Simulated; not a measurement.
# SnP, a composed functional: a self-consistent calculation at fixed positions

Program: an electronic-structure code (development build), plane waves with its own PAW datasets. The cell is a known structure type with other elements put in, then strained and with its atoms displaced. It was generated, and needn't be a real material.

## Input

Lengths are in Å, energies in eV and positions fractional. Keys for the starting density, mixing and convergence are left out.

```yaml
crystal:
  lattice:
    - [0.00086, 2.980604, 2.968927]
    - [3.008592, -0.016123, 2.98591]
    - [2.980268, 2.969264, 0.0122]
  atoms:
    - { symbol: Sn, position: [0.104275, 0.003588, 0.867889] }
    - { symbol: P, position: [0.299866, 0.25648, 0.227549] }
kpoints:
  mp_grid: { grid: [3, 3, 3], shift: [0, 0, 0] }
magnetization:
  spin_polarized: false
scf:
  occupations: { method: gaussian, width: 0.0144 }
hamiltonian:
  pseudopotentials: { kind: paw }
  xc:
    exchange: pbe
    correlation: pbe
    exx: { coeff: 0.118, omega: 0.316 }
basis:
  ecutwfc: 420
```

## Result

The hybrid ran on the mesh above. Its free energy and density were then corrected to a 5×5×5 mesh, by adding the change that a PBE run showed between the two meshes.

- Free energy: -6780.7566 eV per cell, -3390.3783 eV per atom (its zero depends on the PAW datasets)
- Valence electrons: 19
- k-points at the start of the run: 14
- Spin: not polarised

Electrons near each atom are the smooth valence density's integral over a sphere (radii in Å: Sn 1.40, P 1.39). The spheres may overlap, only waves up to 11 Å⁻¹ are summed, and the values aren't ionic charges.

| Atom | Electrons |
|---|---|
| Sn 1 | 12.41 |
| P 2 | 4.67 |

Long-wave Fourier components of the smooth valence density, as its integral over the cell times exp(-iG·r), in electrons:

| h k l | d, Å | Re | Im |
|---|---|---|---|
| 0 1 0 | 3.468 | 9.01 | -2.59 |
| 1 1 1 | 3.443 | 9.43 | 3.64 |
| 1 0 0 | 3.442 | 6.46 | -7.71 |
| 0 0 1 | 3.424 | 6.34 | 4.32 |
| 0 1 1 | 2.994 | 3.85 | 5.71 |
| 1 0 1 | 2.983 | 6.24 | 1.72 |
| 1 1 0 | 2.971 | 4.64 | -4.48 |
| 1 -1 0 | 2.123 | 5.02 | -3.49 |
| 1 2 1 | 2.119 | 6.08 | 0.62 |
| 0 1 -1 | 2.107 | 4.13 | -4.25 |
| 2 1 1 | 2.103 | 5.32 | -2.93 |
| 1 1 2 | 2.103 | 3.54 | 4.59 |
| 1 0 -1 | 2.099 | 0.89 | -5.72 |
| 0 2 1 | 1.813 | 3.21 | 3.27 |

This state isn't known to be the ground state.
